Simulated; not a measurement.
# SnC4F6, a composed functional: a self-consistent calculation at fixed positions

Program: an electronic-structure code (development build), plane waves with its own PAW datasets. The cell is a known structure type with other elements put in, at an estimated volume. It was generated, and needn't be a real material.

## Input

Lengths are in Å, energies in eV and positions fractional. Keys for the starting density, mixing and convergence are left out.

```yaml
crystal:
  lattice:
    - [4.935742, 0.0, 0.0]
    - [-1.684556, 5.455399, 0.0]
    - [-2.106773, -2.327089, 5.54038]
  atoms:
    - { symbol: Sn, position: [0.0, 0.0, 0.0] }
    - { symbol: C, position: [0.211, 0.131, 0.8091] }
    - { symbol: C, position: [0.789, 0.869, 0.1909] }
    - { symbol: F, position: [0.3881, 0.0127, 0.7443] }
    - { symbol: F, position: [0.6119, 0.9873, 0.2557] }
    - { symbol: C, position: [0.192, 0.324, 0.7372] }
    - { symbol: C, position: [0.808, 0.676, 0.2628] }
    - { symbol: F, position: [0.3306, 0.4104, 0.617] }
    - { symbol: F, position: [0.6694, 0.5896, 0.383] }
    - { symbol: F, position: [0.028, 0.4587, 0.7829] }
    - { symbol: F, position: [0.972, 0.5413, 0.2171] }
kpoints:
  mp_grid: { grid: [4, 4, 3], shift: [0.5, 0.5, 0.0] }
magnetization:
  spin_polarized: false
scf:
  occupations: { method: fermi_dirac, width: 0.0243 }
  lower_state_search: "off"
hamiltonian:
  pseudopotentials: { kind: paw }
  xc: { exchange: { pbe: 0.15, rpw86: 0.85 }, correlation: lda }
basis:
  ecutwfc: 420
```

## Result

- Free energy: -12087.6236 eV per cell, -1098.8749 eV per atom (its zero depends on the PAW datasets)
- Energy extrapolated to zero smearing: -12087.6188 eV per cell
- Valence electrons: 72
- k-points at the start of the run: 24
- Spin: not polarised

Electrons near each atom are the smooth valence density's integral over a sphere (radii in Å: Sn 1.40, C 1.06, F 0.96). The spheres may overlap, only waves up to 11 Å⁻¹ are summed, and the values aren't ionic charges.

| Atom | Electrons |
|---|---|
| Sn 1 | 12.57 |
| C 2 | 4.89 |
| C 3 | 4.89 |
| F 4 | 6.84 |
| F 5 | 6.84 |
| C 6 | 5.74 |
| C 7 | 5.74 |
| F 8 | 6.91 |
| F 9 | 6.91 |
| F 10 | 6.87 |
| F 11 | 6.87 |

Long-wave Fourier components of the smooth valence density, as its integral over the cell times exp(-iG·r), in electrons:

| h k l | d, Å | Re | Im |
|---|---|---|---|
| 0 0 1 | 5.540 | 6.03 | 0.00 |
| 0 1 0 | 5.030 | 2.39 | 0.00 |
| 0 1 -1 | 4.750 | -0.80 | 0.00 |
| 1 0 -1 | 4.432 | -9.95 | 0.00 |
| 1 0 0 | 4.239 | 10.5 | 0.00 |
| 1 -1 0 | 4.214 | 10.2 | 0.00 |
| 1 -1 -1 | 3.549 | 2.98 | 0.00 |
| 1 -1 1 | 3.188 | -0.45 | 0.00 |
| 0 1 1 | 3.164 | 29.0 | 0.00 |
| 1 1 -1 | 3.139 | 2.90 | 0.00 |
| 1 0 -2 | 2.997 | 10.2 | 0.00 |
| 0 1 -2 | 2.958 | 8.34 | 0.00 |
| 1 0 1 | 2.823 | 36.2 | 0.00 |
| 0 0 2 | 2.770 | -17.8 | 0.00 |

This state isn't known to be the ground state.
